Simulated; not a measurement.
# Pd2Co2O4, PBE +U: a self-consistent calculation at fixed positions

Program: an electronic-structure code (development build), plane waves with its own PAW datasets. The cell matches entry 4515175 of the Crystallography Open Database, at 1.002 times its volume per atom.

## Input

Lengths are in Å, energies in eV and positions fractional. Keys for the starting density, mixing and convergence are left out.

```yaml
crystal:
  lattice:
    - [0.0, 1.64337574, 11.92591977]
    - [-1.42320645, -0.82168787, 11.92591977]
    - [1.42320645, -0.82168787, 11.92591977]
  atoms:
    - { symbol: Pd, position: [0.0, 0.0, 0.0] }
    - { symbol: Pd, position: [0.5, 0.5, 0.5] }
    - { symbol: Co, position: [0.25, 0.25, 0.25] }
    - { symbol: Co, position: [0.75, 0.75, 0.75] }
    - { symbol: O, position: [0.056075, 0.056075, 0.056075] }
    - { symbol: O, position: [0.556075, 0.556075, 0.556075] }
    - { symbol: O, position: [0.443925, 0.443925, 0.443925] }
    - { symbol: O, position: [0.943925, 0.943925, 0.943925] }
kpoints:
  mp_grid: { grid: [7, 7, 7], shift: [0.0, 0.0, 0.0] }
magnetization:
  spin_polarized: true
scf:
  occupations: { method: gaussian, width: 0.0128 }
hamiltonian:
  pseudopotentials: { kind: paw }
  xc: pbe
  hubbard: { projectors: atomic, sites: [{ species: Pd, l: d, u_eff: 3.72 }] }
basis:
  ecutwfc: 420
```

## Result

- Free energy: -26462.6216 eV per cell, -3307.8277 eV per atom (its zero depends on the PAW datasets)
- Energy extrapolated to zero smearing: -26462.6214 eV per cell
- Valence electrons: 94
- k-points at the start of the run: 44
- Spin: collinear
- Total spin moment of the cell: about 0.4 μB

Electrons near each atom are the smooth valence density's integral over a sphere (radii in Å: Pd 1.40, Co 1.39, O 0.95). The spheres may overlap, only waves up to 11 Å⁻¹ are summed, and the values aren't ionic charges. The spin moments are the program's own, from other spheres that don't overlap.

| Atom | Electrons | Spin moment, μB |
|---|---|---|
| Pd 1 | 17.43 | 0.14 |
| Pd 2 | 17.43 | 0.14 |
| Co 3 | 17.90 | 0.05 |
| Co 4 | 17.90 | 0.05 |
| O 5 | 5.71 | 0.00 |
| O 6 | 5.71 | 0.00 |
| O 7 | 5.71 | 0.00 |
| O 8 | 5.71 | 0.00 |

Long-wave Fourier components of the smooth valence density, as its integral over the cell times exp(-iG·r), in electrons:

| h k l | d, Å | Re | Im |
|---|---|---|---|
| 2 2 2 | 5.963 | -10.5 | 0.00 |
| 4 4 4 | 2.982 | 40.0 | 0.00 |
| 0 1 1 | 2.442 | 8.25 | 0.00 |
| 1 0 1 | 2.442 | 8.25 | 0.00 |
| 1 1 0 | 2.442 | 8.25 | 0.00 |
| 1 1 2 | 2.377 | 42.7 | 0.00 |
| 1 2 1 | 2.377 | 42.7 | 0.00 |
| 2 1 1 | 2.377 | 42.7 | 0.00 |
| 3 2 3 | 2.159 | 24.4 | 0.00 |
| 2 3 3 | 2.159 | 24.4 | 0.00 |
| 3 3 2 | 2.159 | 24.4 | 0.00 |
| 3 3 4 | 2.030 | -15.4 | 0.00 |
| 3 4 3 | 2.030 | -15.4 | 0.00 |
| 4 3 3 | 2.030 | -15.4 | 0.00 |

This state isn't known to be the ground state.
